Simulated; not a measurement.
# O8Cs4Pr2, r2SCAN: a self-consistent calculation at fixed positions

Program: an electronic-structure code (development build), plane waves with its own PAW datasets. The system is an isolated atom, molecule or cluster in a periodic box.

## Input

Lengths are in Å, energies in eV and positions fractional. Keys for the starting density, mixing and convergence are left out.

```yaml
crystal:
  lattice:
    - [13.187517, 0.0, 0.0]
    - [0.0, 13.207584, 0.0]
    - [0.0, 0.0, 13.227195]
  atoms:
    - { symbol: O, position: [0.4360453, 0.729371513, 0.710714774] }
    - { symbol: O, position: [0.312564872, 0.563812465, 0.267918521] }
    - { symbol: O, position: [0.378571485, 0.648932316, 0.493959096] }
    - { symbol: Cs, position: [0.429512081, 0.384951419, 0.715286665] }
    - { symbol: Pr, position: [0.387447427, 0.504855797, 0.412964479], spin: 2 }
    - { symbol: O, position: [0.268724634, 0.397549083, 0.443911711] }
    - { symbol: Pr, position: [0.512010922, 0.641110396, 0.587828784], spin: 2 }
    - { symbol: O, position: [0.608369745, 0.731683659, 0.499086716] }
    - { symbol: Cs, position: [0.661891038, 0.548593948, 0.317052235] }
    - { symbol: O, position: [0.579235168, 0.57731286, 0.732081479] }
    - { symbol: Cs, position: [0.731275366, 0.450341619, 0.602450762] }
    - { symbol: O, position: [0.519731754, 0.500459173, 0.510863779] }
    - { symbol: O, position: [0.452964512, 0.419707452, 0.28336629] }
    - { symbol: Cs, position: [0.558135071, 0.268316341, 0.447288058] }
kpoints:
  mp_grid: { grid: [1, 1, 1], shift: [0.0, 0.0, 0.0] }
magnetization:
  spin_polarized: true
scf:
  occupations: { method: fermi_dirac, width: 0.0771 }
hamiltonian:
  pseudopotentials: { kind: paw }
  xc: r2scan
basis:
  ecutwfc: 500
```

## Result

- Free energy: -41185.2626 eV per cell, -2941.8045 eV per atom (its zero depends on the PAW datasets)
- Energy extrapolated to zero smearing: -41185.2532 eV per cell
- Valence electrons: 110
- k-points at the start of the run: 1
- Spin: collinear
- Total spin moment of the cell: about -2.0 μB

Electrons near each atom are the smooth valence density's integral over a sphere (radii in Å: O 0.95, Cs 1.40, Pr 1.40). The spheres may overlap, only waves up to 11 Å⁻¹ are summed, and the values aren't ionic charges. The spin moments are the program's own, from other spheres that don't overlap.

| Atom | Electrons | Spin moment, μB |
|---|---|---|
| O 1 | 5.35 | -0.96 |
| O 2 | 5.32 | -1.05 |
| O 3 | 5.61 | -0.26 |
| Cs 4 | 6.66 | 0.00 |
| Pr 5 | 10.71 | 1.16 |
| O 6 | 5.45 | -0.58 |
| Pr 7 | 10.79 | 0.91 |
| O 8 | 5.50 | -0.39 |
| Cs 9 | 6.67 | 0.00 |
| O 10 | 5.46 | -0.40 |
| Cs 11 | 6.67 | 0.00 |
| O 12 | 5.72 | -0.05 |
| O 13 | 5.46 | -0.44 |
| Cs 14 | 6.67 | 0.00 |

Long-wave Fourier components of the smooth valence density, as its integral over the cell times exp(-iG·r), in electrons:

| h k l | d, Å | Re | Im |
|---|---|---|---|
| 0 0 1 | 13.227 | -68.2 | 0.63 |
| 0 1 0 | 13.208 | -75.0 | 12.5 |
| 1 0 0 | 13.188 | -76.9 | -5.55 |
| 0 1 1 | 9.346 | 35.1 | -2.40 |
| 0 1 -1 | 9.346 | 53.4 | -13.0 |
| 1 0 1 | 9.339 | 37.6 | -3.80 |
| 1 0 -1 | 9.339 | 56.4 | 7.09 |
| 1 1 0 | 9.332 | 47.8 | -6.25 |
| 1 -1 0 | 9.332 | 50.8 | 18.9 |
| 1 1 1 | 7.625 | -5.55 | 4.79 |
| 1 1 -1 | 7.625 | -49.4 | 4.93 |
| 1 -1 1 | 7.625 | -29.0 | -14.9 |
| 1 -1 -1 | 7.625 | -29.7 | -12.7 |
| 0 0 2 | 6.614 | 6.29 | 3.03 |

This state isn't known to be the ground state.
